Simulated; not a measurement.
# La2O2Ti2, ωPBEh: a self-consistent calculation at fixed positions

Program: an electronic-structure code (development build), plane waves with its own PAW datasets. The cell is a known structure type with other elements put in, at an estimated volume. It was generated, and needn't be a real material.

## Input

Lengths are in Å, energies in eV and positions fractional. Keys for the starting density, mixing and convergence are left out.

```yaml
crystal:
  lattice:
    - [3.640255, 0.0, 0.0]
    - [0.0, 3.640255, 0.0]
    - [0.0, 0.0, 8.016642]
  atoms:
    - { symbol: La, position: [0.0, 0.5, 0.135] }
    - { symbol: La, position: [0.5, 0.0, 0.865] }
    - { symbol: O, position: [0.0, 0.0, 0.0] }
    - { symbol: O, position: [0.5, 0.5, 0.0] }
    - { symbol: Ti, position: [0.0, 0.5, 0.66] }
    - { symbol: Ti, position: [0.5, 0.0, 0.34] }
kpoints:
  mp_grid: { grid: [3, 3, 1], shift: [0, 0, 0] }
magnetization:
  spin_polarized: false
scf:
  occupations: { method: fermi_dirac }
hamiltonian:
  pseudopotentials: { kind: paw }
  xc: wpbeh
basis:
  ecutwfc: 420
```

## Result

The hybrid ran on the mesh above. Its free energy and density were then corrected to a 5×5×3 mesh, by adding the change that a PBE run showed between the two meshes.

- Free energy: -18629.7016 eV per cell, -3104.9503 eV per atom (its zero depends on the PAW datasets)
- Valence electrons: 58
- k-points at the start of the run: 3
- Spin: not polarised

Electrons near each atom are the smooth valence density's integral over a sphere (radii in Å: La 1.40, O 0.95, Ti 1.40). The spheres may overlap, only waves up to 11 Å⁻¹ are summed, and the values aren't ionic charges.

| Atom | Electrons |
|---|---|
| La 1 | 8.97 |
| La 2 | 8.97 |
| O 3 | 6.03 |
| O 4 | 6.03 |
| Ti 5 | 10.58 |
| Ti 6 | 10.58 |

Long-wave Fourier components of the smooth valence density, as its integral over the cell times exp(-iG·r), in electrons:

| h k l | d, Å | Re | Im |
|---|---|---|---|
| 0 0 1 | 8.017 | 12.1 | 0.00 |
| 0 0 2 | 4.008 | 1.36 | 0.00 |
| 0 1 1 | 3.314 | 0.00 | -5.89 |
| 0 1 -1 | 3.314 | 0.00 | 5.89 |
| 1 0 1 | 3.314 | 0.00 | 5.89 |
| 1 0 -1 | 3.314 | 0.00 | -5.89 |
| 0 1 2 | 2.695 | 0.00 | 18.5 |
| 0 1 -2 | 2.695 | 0.00 | -18.5 |
| 1 0 2 | 2.695 | 0.00 | -18.5 |
| 1 0 -2 | 2.695 | 0.00 | 18.5 |
| 0 0 3 | 2.672 | 16.4 | 0.00 |
| 1 1 0 | 2.574 | -10.3 | 0.00 |
| 1 -1 0 | 2.574 | -10.3 | 0.00 |
| 1 1 1 | 2.451 | 10.6 | 0.00 |

This state isn't known to be the ground state.
